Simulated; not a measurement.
# Ir3LuSi, r2SCAN: a self-consistent calculation at fixed positions

Program: an electronic-structure code (development build), plane waves with its own PAW datasets. The cell is a known structure type with other elements put in, at an estimated volume. It was generated, and needn't be a real material.

## Input

Lengths are in Å, energies in eV and positions fractional. Keys for the starting density, mixing and convergence are left out.

```yaml
crystal:
  lattice:
    - [4.366233, 0.0, 0.0]
    - [0.0, 4.366233, 0.0]
    - [0.0, 0.0, 4.366233]
  atoms:
    - { symbol: Ir, position: [0.0, 0.5, 0.5] }
    - { symbol: Ir, position: [0.5, 0.0, 0.5] }
    - { symbol: Ir, position: [0.5, 0.5, 0.0] }
    - { symbol: Lu, position: [0.0, 0.0, 0.0] }
    - { symbol: Si, position: [0.5, 0.5, 0.5] }
kpoints:
  mp_grid: { grid: [4, 4, 4], shift: [0.0, 0.0, 0.0] }
magnetization:
  spin_polarized: false
scf:
  occupations: { method: fermi_dirac }
  lower_state_search: "off"
hamiltonian:
  pseudopotentials: { kind: paw }
  xc: r2scan
basis:
  ecutwfc: 500
```

## Result

- Free energy: -51230.2791 eV per cell, -10246.0558 eV per atom (its zero depends on the PAW datasets)
- Energy extrapolated to zero smearing: -51230.2557 eV per cell
- Valence electrons: 80
- k-points at the start of the run: 10
- Spin: not polarised

Electrons near each atom are the smooth valence density's integral over a sphere (radii in Å: Ir 1.40, Lu 1.40, Si 1.40). The spheres may overlap, only waves up to 11 Å⁻¹ are summed, and the values aren't ionic charges.

| Atom | Electrons |
|---|---|
| Ir 1 | 16.26 |
| Ir 2 | 16.26 |
| Ir 3 | 16.26 |
| Lu 4 | 22.78 |
| Si 5 | 5.87 |

Long-wave Fourier components of the smooth valence density, as its integral over the cell times exp(-iG·r), in electrons:

| h k l | d, Å | Re | Im |
|---|---|---|---|
| 0 0 1 | 4.366 | 5.10 | 0.00 |
| 0 1 0 | 4.366 | 5.10 | 0.00 |
| 1 0 0 | 4.366 | 5.10 | 0.00 |
| 0 1 1 | 3.087 | 8.28 | 0.00 |
| 0 1 -1 | 3.087 | 8.28 | 0.00 |
| 1 0 1 | 3.087 | 8.28 | 0.00 |
| 1 0 -1 | 3.087 | 8.28 | 0.00 |
| 1 1 0 | 3.087 | 8.28 | 0.00 |
| 1 -1 0 | 3.087 | 8.28 | 0.00 |
| 1 1 1 | 2.521 | 39.2 | 0.00 |
| 1 1 -1 | 2.521 | 39.2 | 0.00 |
| 1 -1 1 | 2.521 | 39.2 | 0.00 |
| 1 -1 -1 | 2.521 | 39.2 | 0.00 |
| 0 0 2 | 2.183 | 33.7 | 0.00 |

This state isn't known to be the ground state.
